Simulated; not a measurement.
# Fe2O2Cl2, r2SCAN: a self-consistent calculation at fixed positions

Program: an electronic-structure code (development build), plane waves with its own PAW datasets. The cell is a crystal's, with a point defect. It was generated, and needn't be a real material. It carries a charge of -1 e.

## Input

Lengths are in Å, energies in eV and positions fractional. Keys for the starting density, mixing and convergence are left out.

```yaml
crystal:
  lattice:
    - [3.66564, 0.011878, 0.003215]
    - [0.010452, 3.265987, 0.007357]
    - [0.006559, 0.017054, 7.498691]
  atoms:
    - { symbol: Fe, position: [0.004102, 0.485955, 0.095447] }
    - { symbol: O, position: [0.488227, 0.963372, 0.902019] }
    - { symbol: Fe, position: [0.988925, 0.988725, 0.925807] }
    - { symbol: O, position: [0.498206, 0.502876, 0.09184] }
    - { symbol: Cl, position: [0.009356, 0.028877, 0.313042] }
    - { symbol: Cl, position: [0.50334, 0.512552, 0.693799] }
kpoints:
  mp_grid: { grid: [5, 6, 3], shift: [0.0, 0.5, 0.5] }
magnetization:
  spin_polarized: false
scf:
  occupations: { method: fermi_dirac, width: 0.0579 }
  lower_state_search: "off"
hamiltonian:
  pseudopotentials: { kind: paw }
  xc: r2scan
total_charge: -1
basis:
  ecutwfc: 500
```

## Result

- Free energy: -12262.5792 eV per cell, -2043.7632 eV per atom (its zero depends on the PAW datasets)
- Energy extrapolated to zero smearing: -12262.5499 eV per cell
- Valence electrons: 59
- k-points at the start of the run: 45
- Spin: not polarised

Electrons near each atom are the smooth valence density's integral over a sphere (radii in Å: Fe 1.40, O 0.95, Cl 1.28). The spheres may overlap, only waves up to 11 Å⁻¹ are summed, and the values aren't ionic charges.

| Atom | Electrons |
|---|---|
| Fe 1 | 17.17 |
| O 2 | 5.67 |
| Fe 3 | 16.77 |
| O 4 | 5.69 |
| Cl 5 | 6.38 |
| Cl 6 | 6.28 |

Long-wave Fourier components of the smooth valence density, as the integral over the cell of the density times exp(-iG·r), in electrons:

| h k l | d, Å | Re | Im |
|---|---|---|---|
| 0 0 1 | 7.499 | 30.6 | -1.48 |
| 0 0 2 | 3.749 | 9.41 | -1.34 |
| 1 0 0 | 3.666 | 15.2 | -0.03 |
| 1 0 1 | 3.295 | 12.2 | -8.66 |
| 1 0 -1 | 3.291 | 13.5 | 9.07 |
| 0 1 0 | 3.266 | -0.20 | 0.48 |
| 0 1 1 | 2.999 | -1.83 | 10.7 |
| 0 1 -1 | 2.989 | 2.72 | -8.88 |
| 1 0 2 | 2.623 | 7.07 | 2.68 |
| 1 0 -2 | 2.619 | 7.94 | -2.08 |
| 0 0 3 | 2.499 | 2.72 | -0.16 |
| 0 1 2 | 2.468 | 0.60 | 28.3 |
| 0 1 -2 | 2.457 | 3.87 | -26.9 |
| 1 1 0 | 2.446 | 4.93 | -1.21 |

This state isn't known to be the ground state. Spin polarisation was switched off, and a magnetic state may lie much lower.
